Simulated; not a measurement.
# Se2W, HSE06: a self-consistent calculation at fixed positions

Program: an electronic-structure code (development build), plane waves with its own PAW datasets. The cell is a known structure type with other elements put in, then strained and with its atoms displaced. It was generated, and needn't be a real material.

## Input

Lengths are in Å, energies in eV and positions fractional. Keys for the starting density, mixing and convergence are left out.

```yaml
crystal:
  lattice:
    - [3.26774, -0.016046, 0.038591]
    - [-1.647766, 2.93509, -0.00846]
    - [-1.562727, 1.008278, 6.57046]
  atoms:
    - { symbol: Se, position: [0.799515, 0.292529, 0.252152] }
    - { symbol: W, position: [0.305952, 0.728428, 0.997436] }
    - { symbol: Se, position: [0.586963, 0.494273, 0.739612] }
kpoints:
  mp_grid: { grid: [4, 4, 2], shift: [0, 0, 0] }
magnetization:
  spin_polarized: false
scf:
  occupations: { method: fermi_dirac }
hamiltonian:
  pseudopotentials: { kind: paw }
  xc: hse06
basis:
  ecutwfc: 420
```

## Result

The hybrid ran on the mesh above. Its free energy and density were then corrected to a 6×6×3 mesh, by adding the change that a PBE run showed between the two meshes.

- Free energy: -21328.0746 eV per cell, -7109.3582 eV per atom (its zero depends on the PAW datasets)
- Valence electrons: 46
- k-points at the start of the run: 20
- Spin: not polarised

Electrons near each atom are the smooth valence density's integral over a sphere (radii in Å: Se 1.40, W 1.40). The spheres may overlap, only waves up to 11 Å⁻¹ are summed, and the values aren't ionic charges.

| Atom | Electrons |
|---|---|
| Se 1 | 15.25 |
| W 2 | 12.50 |
| Se 3 | 15.19 |

Long-wave Fourier components of the smooth valence density, as its integral over the cell times exp(-iG·r), in electrons:

| h k l | d, Å | Re | Im |
|---|---|---|---|
| 0 0 1 | 6.585 | 10.9 | 0.17 |
| 0 0 2 | 3.292 | -14.9 | -0.92 |
| 0 1 0 | 2.892 | -14.4 | -3.71 |
| 1 -1 -1 | 2.828 | -12.6 | -15.5 |
| 1 0 0 | 2.822 | -8.04 | 9.02 |
| 0 1 1 | 2.812 | -9.96 | -0.81 |
| 1 -1 0 | 2.764 | -7.50 | -2.13 |
| 1 0 -1 | 2.713 | -6.14 | 5.29 |
| 0 1 -1 | 2.510 | 8.86 | 12.8 |
| 1 0 1 | 2.489 | 2.83 | -16.8 |
| 1 -1 -2 | 2.460 | -2.51 | 8.73 |
| 0 1 2 | 2.360 | 10.7 | 15.3 |
| 1 -1 1 | 2.338 | 0.40 | 19.2 |
| 1 0 -2 | 2.281 | 2.64 | -18.5 |

This state isn't known to be the ground state.
